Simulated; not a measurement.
# Ce3Mg4Li4, revPBE: a self-consistent calculation at fixed positions

Program: an electronic-structure code (development build), plane waves with its own PAW datasets. The cell is a known structure type with other elements put in, then strained and with its atoms displaced. It was generated, and needn't be a real material.

## Input

Lengths are in Å, energies in eV and positions fractional. Keys for the starting density, mixing and convergence are left out.

```yaml
crystal:
  lattice:
    - [0.017669, 6.812368, 0.034009]
    - [4.287179, 0.011475, 0.001008]
    - [2.15075, 3.375239, -7.099489]
  atoms:
    - { symbol: Ce, position: [0.992962, 0.025925, 0.99753], spin: 1.0 }
    - { symbol: Ce, position: [0.376641, 0.866259, 0.242479], spin: 1.0 }
    - { symbol: Ce, position: [0.611855, 0.101919, 0.734497], spin: 1.0 }
    - { symbol: Mg, position: [0.704178, 0.49617, 0.99016], spin: 0.0 }
    - { symbol: Mg, position: [0.313065, 0.543145, 0.01465], spin: 0.0 }
    - { symbol: Mg, position: [0.217773, 0.229897, 0.57651], spin: 0.0 }
    - { symbol: Mg, position: [0.811656, 0.778458, 0.443842], spin: 0.0 }
    - { symbol: Li, position: [0.668669, 0.325571, 0.320847], spin: 0.0 }
    - { symbol: Li, position: [0.011319, 0.336385, 0.365006], spin: 0.0 }
    - { symbol: Li, position: [0.391167, 0.664771, 0.631243], spin: 0.0 }
    - { symbol: Li, position: [0.957137, 0.665211, 0.660708], spin: 0.0 }
kpoints:
  mp_grid: { grid: [3, 5, 3], shift: [0.5, 0.5, 0.5] }
magnetization:
  spin_polarized: true
scf:
  occupations: { method: fermi_dirac, width: 0.0111 }
  lower_state_search: "off"
hamiltonian:
  pseudopotentials: { kind: paw }
  xc: revpbe
basis:
  ecutwfc: 420
```

## Result

- Free energy: -28265.7422 eV per cell, -2569.6129 eV per atom (its zero depends on the PAW datasets)
- Energy extrapolated to zero smearing: -28265.7379 eV per cell
- Valence electrons: 88
- k-points at the start of the run: 23
- Spin: collinear
- Total spin moment of the cell: about 3.6 μB

Electrons near each atom are the smooth valence density's integral over a sphere (radii in Å: Ce 1.40, Mg 1.40, Li 1.40). The spheres may overlap, only waves up to 11 Å⁻¹ are summed, and the values aren't ionic charges. The spin moments are the program's own, from other spheres that don't overlap.

| Atom | Electrons | Spin moment, μB |
|---|---|---|
| Ce 1 | 9.45 | 0.85 |
| Ce 2 | 9.48 | 0.75 |
| Ce 3 | 9.50 | 0.73 |
| Mg 4 | 9.30 | 0.03 |
| Mg 5 | 9.28 | 0.03 |
| Mg 6 | 9.12 | 0.01 |
| Mg 7 | 9.22 | 0.01 |
| Li 8 | 2.97 | 0.01 |
| Li 9 | 3.08 | 0.01 |
| Li 10 | 3.00 | 0.02 |
| Li 11 | 3.07 | 0.01 |

Long-wave Fourier components of the smooth valence density, as its integral over the cell times exp(-iG·r), in electrons:

| h k l | d, Å | Re | Im |
|---|---|---|---|
| 0 0 1 | 7.117 | 4.83 | 0.74 |
| 1 0 0 | 6.169 | -3.50 | 0.92 |
| 1 0 1 | 6.120 | -6.64 | -0.88 |
| 0 1 0 | 4.106 | -0.82 | 1.78 |
| 0 1 1 | 4.104 | 0.75 | 2.19 |
| 1 0 -1 | 3.912 | -1.90 | 0.33 |
| 1 0 2 | 3.875 | -1.58 | 4.55 |
| 1 1 1 | 3.637 | 15.0 | -7.56 |
| 1 -1 0 | 3.620 | 9.01 | 1.38 |
| 0 0 2 | 3.558 | 16.9 | -3.57 |
| 2 0 1 | 3.406 | 13.7 | 0.12 |
| 1 1 0 | 3.246 | -0.92 | -1.24 |
| 1 -1 -1 | 3.233 | -4.05 | -0.66 |
| 1 1 2 | 3.231 | 3.34 | 0.86 |

This state isn't known to be the ground state. An open f shell has many self-consistent states, and a run often ends in a higher one.
